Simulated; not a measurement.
# RbH, r2SCAN: a self-consistent calculation at fixed positions

Program: an electronic-structure code (development build), plane waves with its own PAW datasets. The cell matches entry 4106785 of the Crystallography Open Database, at 1.026 times its volume per atom.

## Input

Lengths are in Å, energies in eV and positions fractional. Keys for the starting density, mixing and convergence are left out.

```yaml
crystal:
  lattice:
    - [0.0, 3.03876337, 3.03876337]
    - [3.03876337, 0.0, 3.03876337]
    - [3.03876337, 3.03876337, 0.0]
  atoms:
    - { symbol: Rb, position: [0.0, 0.0, 0.0] }
    - { symbol: H, position: [0.5, 0.5, 0.5] }
kpoints:
  mp_grid: { grid: [5, 5, 5], shift: [0.0, 0.0, 0.0] }
magnetization:
  spin_polarized: false
scf:
  occupations: { method: fermi_dirac }
  lower_state_search: "off"
hamiltonian:
  pseudopotentials: { kind: paw }
  xc: r2scan
basis:
  ecutwfc: 500
```

## Result

- Free energy: -3294.4535 eV per cell, -1647.2267 eV per atom (its zero depends on the PAW datasets)
- Energy extrapolated to zero smearing: -3294.4535 eV per cell
- Valence electrons: 10
- k-points at the start of the run: 10
- Spin: not polarised

Electrons near each atom are the smooth valence density's integral over a sphere (radii in Å: Rb 1.40, H 0.66). The spheres may overlap, only waves up to 11 Å⁻¹ are summed, and the values aren't ionic charges.

| Atom | Electrons |
|---|---|
| Rb 1 | 7.46 |
| H 2 | 0.60 |

Long-wave Fourier components of the smooth valence density, as its integral over the cell times exp(-iG·r), in electrons:

| h k l | d, Å | Re | Im |
|---|---|---|---|
| 0 1 0 | 3.509 | 4.01 | 0.00 |
| 1 0 0 | 3.509 | 4.01 | 0.00 |
| 0 0 1 | 3.509 | 4.01 | 0.00 |
| 1 1 1 | 3.509 | 4.01 | 0.00 |
| 0 1 1 | 3.039 | 5.14 | 0.00 |
| 1 0 1 | 3.039 | 5.14 | 0.00 |
| 1 1 0 | 3.039 | 5.14 | 0.00 |
| 0 1 -1 | 2.149 | 2.75 | 0.00 |
| 1 0 -1 | 2.149 | 2.75 | 0.00 |
| 1 1 2 | 2.149 | 2.75 | 0.00 |
| 1 2 1 | 2.149 | 2.75 | 0.00 |
| 1 -1 0 | 2.149 | 2.75 | 0.00 |
| 2 1 1 | 2.149 | 2.75 | 0.00 |
| 0 1 2 | 1.832 | 1.01 | 0.00 |

This state isn't known to be the ground state.
